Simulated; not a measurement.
# KCd3P3, BLYP: a self-consistent calculation at fixed positions

Program: an electronic-structure code (development build), plane waves with its own PAW datasets. The cell is a crystal's, with a point defect. It was generated, and needn't be a real material.

## Input

Lengths are in Å, energies in eV and positions fractional. Keys for the starting density, mixing and convergence are left out.

```yaml
crystal:
  lattice:
    - [4.277096, 0.016212, -0.017395]
    - [-2.124508, 3.65825, 0.012607]
    - [-2.180993, 1.226242, 11.422649]
  atoms:
    - { symbol: K, position: [0.483383, 0.509056, 0.516759] }
    - { symbol: Cd, position: [0.041338, 0.910452, 0.257469] }
    - { symbol: Cd, position: [0.01634, 0.188367, 0.733293] }
    - { symbol: Cd, position: [0.305577, 0.71309, 0.906883] }
    - { symbol: P, position: [0.238473, 0.729242, 0.698285] }
    - { symbol: P, position: [0.753583, 0.272655, 0.317697] }
    - { symbol: P, position: [0.073443, 0.124677, 0.980928] }
kpoints:
  mp_grid: { grid: [5, 5, 2], shift: [0.0, 0.5, 0.0] }
magnetization:
  spin_polarized: false
scf:
  occupations: { method: fermi_dirac }
  lower_state_search: "off"
hamiltonian:
  pseudopotentials: { kind: paw }
  xc: blyp
basis:
  ecutwfc: 420
```

## Result

- Free energy: -28629.9154 eV per cell, -4089.9879 eV per atom (its zero depends on the PAW datasets)
- Energy extrapolated to zero smearing: -28629.8268 eV per cell
- Valence electrons: 84
- k-points at the start of the run: 26
- Spin: not polarised

Electrons near each atom are the smooth valence density's integral over a sphere (radii in Å: K 1.40, Cd 1.40, P 1.39). The spheres may overlap, only waves up to 11 Å⁻¹ are summed, and the values aren't ionic charges.

| Atom | Electrons |
|---|---|
| K 1 | 7.89 |
| Cd 2 | 18.80 |
| Cd 3 | 19.22 |
| Cd 4 | 19.05 |
| P 5 | 5.29 |
| P 6 | 4.42 |
| P 7 | 4.44 |

Long-wave Fourier components of the smooth valence density, as its integral over the cell times exp(-iG·r), in electrons:

| h k l | d, Å | Re | Im |
|---|---|---|---|
| 0 0 1 | 11.412 | 5.97 | 12.2 |
| 0 0 2 | 5.706 | -22.6 | 14.1 |
| 0 0 3 | 3.804 | 5.86 | 17.8 |
| 1 0 0 | 3.683 | 21.1 | -21.4 |
| 1 -1 -1 | 3.664 | 16.2 | 15.3 |
| 0 1 0 | 3.645 | 10.1 | 7.33 |
| 1 0 -1 | 3.627 | -9.06 | -9.43 |
| 1 -1 0 | 3.594 | 7.67 | 12.0 |
| 0 1 1 | 3.587 | 12.8 | 2.06 |
| 1 0 1 | 3.394 | 10.9 | -14.3 |
| 1 -1 -2 | 3.393 | -7.01 | 15.4 |
| 0 1 -1 | 3.368 | -5.76 | 20.1 |
| 1 0 -2 | 3.268 | -42.4 | 3.32 |
| 0 1 2 | 3.235 | -34.5 | 7.63 |

This state isn't known to be the ground state.
